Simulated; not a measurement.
# Si2I6, PBE: a self-consistent calculation at fixed positions

Program: an electronic-structure code (development build), plane waves with its own PAW datasets. The cell is a known structure type with other elements put in, at an estimated volume. It was generated, and needn't be a real material.

## Input

Lengths are in Å, energies in eV and positions fractional. Keys for the starting density, mixing and convergence are left out.

```yaml
crystal:
  lattice:
    - [7.247048, 0.0, 0.0]
    - [-3.623524, 6.276128, 0.0]
    - [0.0, 0.0, 7.716105]
  atoms:
    - { symbol: Si, position: [0.3333, 0.6667, 0.25] }
    - { symbol: Si, position: [0.6666, 0.3333, 0.75] }
    - { symbol: I, position: [0.04715, 0.36314, 0.25] }
    - { symbol: I, position: [0.68401, 0.04715, 0.75] }
    - { symbol: I, position: [0.63686, 0.68401, 0.25] }
    - { symbol: I, position: [0.95285, 0.63686, 0.75] }
    - { symbol: I, position: [0.31599, 0.95285, 0.25] }
    - { symbol: I, position: [0.36314, 0.31599, 0.75] }
kpoints:
  mp_grid: { grid: [3, 3, 3], shift: [0.0, 0.0, 0.5] }
magnetization:
  spin_polarized: false
scf:
  occupations: { method: fermi_dirac }
  lower_state_search: "off"
hamiltonian:
  pseudopotentials: { kind: paw }
  xc: pbe
basis:
  ecutwfc: 420
```

## Result

- Free energy: -46343.4686 eV per cell, -5792.9336 eV per atom (its zero depends on the PAW datasets)
- Energy extrapolated to zero smearing: -46343.3442 eV per cell
- Valence electrons: 110
- k-points at the start of the run: 10
- Spin: not polarised

Electrons near each atom are the smooth valence density's integral over a sphere (radii in Å: Si 1.40, I 1.40). The spheres may overlap, only waves up to 11 Å⁻¹ are summed, and the values aren't ionic charges.

| Atom | Electrons |
|---|---|
| Si 1 | 4.58 |
| Si 2 | 4.58 |
| I 3 | 15.31 |
| I 4 | 15.31 |
| I 5 | 15.31 |
| I 6 | 15.31 |
| I 7 | 15.31 |
| I 8 | 15.31 |

Long-wave Fourier components of the smooth valence density, as its integral over the cell times exp(-iG·r), in electrons:

| h k l | d, Å | Re | Im |
|---|---|---|---|
| 0 1 0 | 6.276 | -5.91 | 0.00 |
| 1 0 0 | 6.276 | -5.92 | 0.00 |
| 1 -1 0 | 6.276 | -5.92 | 0.00 |
| 0 1 1 | 4.869 | 16.5 | 0.00 |
| 0 1 -1 | 4.869 | -16.5 | 0.00 |
| 1 0 1 | 4.869 | -16.5 | 0.00 |
| 1 0 -1 | 4.869 | 16.5 | 0.00 |
| 1 -1 1 | 4.869 | 16.5 | 0.00 |
| 1 -1 -1 | 4.869 | -16.5 | 0.00 |
| 0 0 2 | 3.858 | -75.9 | 0.00 |
| 1 1 0 | 3.623 | -29.2 | 0.00 |
| 1 -2 0 | 3.623 | -29.2 | 0.00 |
| 2 -1 0 | 3.623 | -29.2 | 0.00 |
| 0 1 2 | 3.287 | 3.57 | 0.00 |

This state isn't known to be the ground state.
